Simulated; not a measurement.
# Tb2K2S4, PBE +U: a self-consistent calculation at fixed positions

Program: an electronic-structure code (development build), plane waves with its own PAW datasets. The cell is a known structure type with other elements put in, at an estimated volume. It was generated, and needn't be a real material.

## Input

Lengths are in Å, energies in eV and positions fractional. Keys for the starting density, mixing and convergence are left out.

```yaml
crystal:
  lattice:
    - [2.06709414, 1.19343738, 7.19583647]
    - [-2.06709414, 3.58031115, 0.0]
    - [2.06709414, 5.96718492, -7.19583647]
  atoms:
    - { symbol: Tb, position: [0.0, 0.5, 0.5], spin: 6.0 }
    - { symbol: Tb, position: [0.5, 0.5, 0.0], spin: -6.0 }
    - { symbol: K, position: [0.0, 0.0, 0.0] }
    - { symbol: K, position: [0.5, 0.0, 0.5] }
    - { symbol: S, position: [0.47236, 0.23618, 0.76382] }
    - { symbol: S, position: [0.97236, 0.23618, 0.26382] }
    - { symbol: S, position: [0.02764, 0.76382, 0.73618] }
    - { symbol: S, position: [0.52764, 0.76382, 0.23618] }
kpoints:
  mp_grid: { grid: [3, 5, 3], shift: [0.0, 0.0, 0.0] }
magnetization:
  spin_polarized: true
scf:
  occupations: { method: fermi_dirac }
hamiltonian:
  pseudopotentials: { kind: paw }
  xc: pbe
  hubbard:
    projectors: all-electron-ortho-atomic
    sites: [{ species: Tb, l: f, u_eff: 4.11 }]
total_charge: -2
basis:
  ecutwfc: 420
```

## Result

- Free energy: -26568.1331 eV per cell, -3321.0166 eV per atom (its zero depends on the PAW datasets)
- Energy extrapolated to zero smearing: -26568.0334 eV per cell
- Valence electrons: 82
- k-points at the start of the run: 23
- Spin: collinear
- Total spin moment of the cell: about 0.0 μB

Electrons near each atom are the smooth valence density's integral over a sphere (radii in Å: Tb 1.40, K 1.40, S 1.32). The spheres may overlap, only waves up to 11 Å⁻¹ are summed, and the values aren't ionic charges. The spin moments are the program's own, from other spheres that don't overlap.

| Atom | Electrons | Spin moment, μB |
|---|---|---|
| Tb 1 | 16.89 | 5.68 |
| Tb 2 | 16.89 | -5.67 |
| K 3 | 7.92 | 0.00 |
| K 4 | 7.92 | 0.00 |
| S 5 | 5.45 | 0.01 |
| S 6 | 5.45 | -0.01 |
| S 7 | 5.45 | -0.01 |
| S 8 | 5.45 | 0.01 |

Long-wave Fourier components of the smooth valence density, as its integral over the cell times exp(-iG·r), in electrons:

| h k l | d, Å | Re | Im |
|---|---|---|---|
| 1 0 -1 | 7.196 | -23.8 | 0.00 |
| 2 0 -2 | 3.598 | 25.5 | 0.00 |
| 1 0 1 | 3.532 | -13.2 | 0.00 |
| 0 1 0 | 3.532 | -13.2 | 0.00 |
| 0 1 2 | 3.532 | -13.2 | 0.00 |
| 0 0 2 | 3.398 | 23.6 | 0.00 |
| 1 -1 -1 | 3.398 | 23.6 | 0.00 |
| 1 1 1 | 3.398 | 23.6 | 0.00 |
| 2 0 0 | 2.983 | 43.2 | 0.00 |
| 1 -1 -3 | 2.983 | 43.2 | 0.00 |
| 1 1 -1 | 2.983 | 43.2 | 0.00 |
| 1 0 -3 | 2.756 | -8.60 | 0.00 |
| 2 1 0 | 2.756 | -8.61 | 0.00 |
| 2 -1 -2 | 2.756 | -8.60 | 0.00 |

This state isn't known to be the ground state. An open f shell has many self-consistent states, and a run often ends in a higher one.
